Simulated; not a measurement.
# F6Rb2CsCr, HSE06: a self-consistent calculation at fixed positions

Program: an electronic-structure code (development build), plane waves with its own PAW datasets. The cell is a known structure type with other elements put in, at an estimated volume. It was generated, and needn't be a real material.

## Input

Lengths are in Å, energies in eV and positions fractional. Keys for the starting density, mixing and convergence are left out.

```yaml
crystal:
  lattice:
    - [0.0, 4.455141, 4.455141]
    - [4.455141, 0.0, 4.455141]
    - [4.455141, 4.455141, 0.0]
  atoms:
    - { symbol: F, position: [0.78, 0.22, 0.22] }
    - { symbol: F, position: [0.22, 0.78, 0.22] }
    - { symbol: F, position: [0.22, 0.78, 0.78] }
    - { symbol: F, position: [0.78, 0.22, 0.78] }
    - { symbol: F, position: [0.22, 0.22, 0.78] }
    - { symbol: F, position: [0.78, 0.78, 0.22] }
    - { symbol: Rb, position: [0.25, 0.25, 0.25] }
    - { symbol: Rb, position: [0.75, 0.75, 0.75] }
    - { symbol: Cs, position: [0.5, 0.5, 0.5] }
    - { symbol: Cr, position: [0.0, 0.0, 0.0] }
kpoints:
  mp_grid: { grid: [2, 2, 2], shift: [0, 0, 0] }
magnetization:
  spin_polarized: false
scf:
  occupations: { method: fermi_dirac, width: 0.0879 }
hamiltonian:
  pseudopotentials: { kind: paw }
  xc: hse06
basis:
  ecutwfc: 420
```

## Result

The hybrid ran on the mesh above. Its free energy and density were then corrected to a 4×4×4 mesh, by adding the change that a PBE run showed between the two meshes.

- Free energy: -20446.8856 eV per cell, -2044.6886 eV per atom (its zero depends on the PAW datasets)
- Valence electrons: 83
- k-points at the start of the run: 3
- Spin: not polarised

Electrons near each atom are the smooth valence density's integral over a sphere (radii in Å: F 0.96, Rb 1.40, Cs 1.40, Cr 1.40). The spheres may overlap, only waves up to 11 Å⁻¹ are summed, and the values aren't ionic charges.

| Atom | Electrons |
|---|---|
| F 1 | 6.75 |
| F 2 | 6.75 |
| F 3 | 6.75 |
| F 4 | 6.75 |
| F 5 | 6.75 |
| F 6 | 6.75 |
| Rb 7 | 7.44 |
| Rb 8 | 7.44 |
| Cs 9 | 6.89 |
| Cr 10 | 13.88 |

Long-wave Fourier components of the smooth valence density, as its integral over the cell times exp(-iG·r), in electrons:

| h k l | d, Å | Re | Im |
|---|---|---|---|
| 0 0 1 | 5.144 | 13.0 | 0.00 |
| 0 1 0 | 5.144 | 13.0 | 0.00 |
| 1 0 0 | 5.144 | 13.0 | 0.00 |
| 1 1 1 | 5.144 | 13.0 | 0.00 |
| 0 1 1 | 4.455 | 18.1 | 0.00 |
| 1 0 1 | 4.455 | 18.1 | 0.00 |
| 1 1 0 | 4.455 | 18.1 | 0.00 |
| 0 1 -1 | 3.150 | 11.9 | 0.00 |
| 1 0 -1 | 3.150 | 11.9 | 0.00 |
| 1 1 2 | 3.150 | 11.9 | 0.00 |
| 1 2 1 | 3.150 | 11.9 | 0.00 |
| 1 -1 0 | 3.150 | 11.9 | 0.00 |
| 2 1 1 | 3.150 | 11.9 | 0.00 |
| 0 1 2 | 2.687 | 4.49 | 0.00 |

This state isn't known to be the ground state.
